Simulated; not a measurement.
# Bi2S4, PBE: a self-consistent calculation at fixed positions

Program: an electronic-structure code (development build), plane waves with its own PAW datasets. The cell is a known structure type with other elements put in, then strained and with its atoms displaced. It was generated, and needn't be a real material.

## Input

Lengths are in Å, energies in eV and positions fractional. Keys for the starting density, mixing and convergence are left out.

```yaml
crystal:
  lattice:
    - [1.68367, 2.947435, -0.016223]
    - [-1.712875, 2.964297, 0.017239]
    - [-0.131917, 0.002314, 13.451218]
  atoms:
    - { symbol: Bi, position: [0.366635, 0.295837, 0.242481] }
    - { symbol: Bi, position: [0.728847, 0.623732, 0.747366] }
    - { symbol: S, position: [0.376931, 0.320489, 0.630107] }
    - { symbol: S, position: [0.69277, 0.658864, 0.137783] }
    - { symbol: S, position: [0.294414, 0.313193, 0.899094] }
    - { symbol: S, position: [0.72105, 0.691396, 0.381236] }
kpoints:
  mp_grid: { grid: [6, 6, 2], shift: [0.0, 0.5, 0.0] }
magnetization:
  spin_polarized: false
scf:
  occupations: { method: fermi_dirac }
  lower_state_search: "off"
hamiltonian:
  pseudopotentials: { kind: paw }
  xc: pbe
basis:
  ecutwfc: 420
```

## Result

- Free energy: -28397.2046 eV per cell, -4732.8674 eV per atom (its zero depends on the PAW datasets)
- Energy extrapolated to zero smearing: -28397.1459 eV per cell
- Valence electrons: 54
- k-points at the start of the run: 36
- Spin: not polarised

Electrons near each atom are the smooth valence density's integral over a sphere (radii in Å: Bi 1.40, S 1.32). The spheres may overlap, only waves up to 11 Å⁻¹ are summed, and the values aren't ionic charges.

| Atom | Electrons |
|---|---|
| Bi 1 | 13.15 |
| Bi 2 | 12.98 |
| S 3 | 5.43 |
| S 4 | 5.61 |
| S 5 | 5.10 |
| S 6 | 5.22 |

Long-wave Fourier components of the smooth valence density, as its integral over the cell times exp(-iG·r), in electrons:

| h k l | d, Å | Re | Im |
|---|---|---|---|
| 0 0 1 | 13.449 | 0.64 | -0.66 |
| 0 0 2 | 6.725 | -24.6 | -1.65 |
| 0 0 3 | 4.483 | -0.07 | 1.07 |
| 0 0 4 | 3.362 | 5.67 | 5.79 |
| 0 1 0 | 2.957 | -12.2 | -2.03 |
| 1 1 0 | 2.956 | -15.2 | 1.01 |
| 1 0 0 | 2.932 | -10.1 | 2.62 |
| 0 1 1 | 2.899 | -6.68 | -3.93 |
| 1 1 1 | 2.887 | 6.93 | -0.10 |
| 1 1 -1 | 2.887 | -7.96 | -0.60 |
| 0 1 -1 | 2.878 | 6.07 | 1.89 |
| 1 0 -1 | 2.875 | 7.17 | -4.60 |
| 1 0 1 | 2.855 | -6.73 | 1.98 |
| 0 1 2 | 2.724 | 6.41 | 2.12 |

This state isn't known to be the ground state.
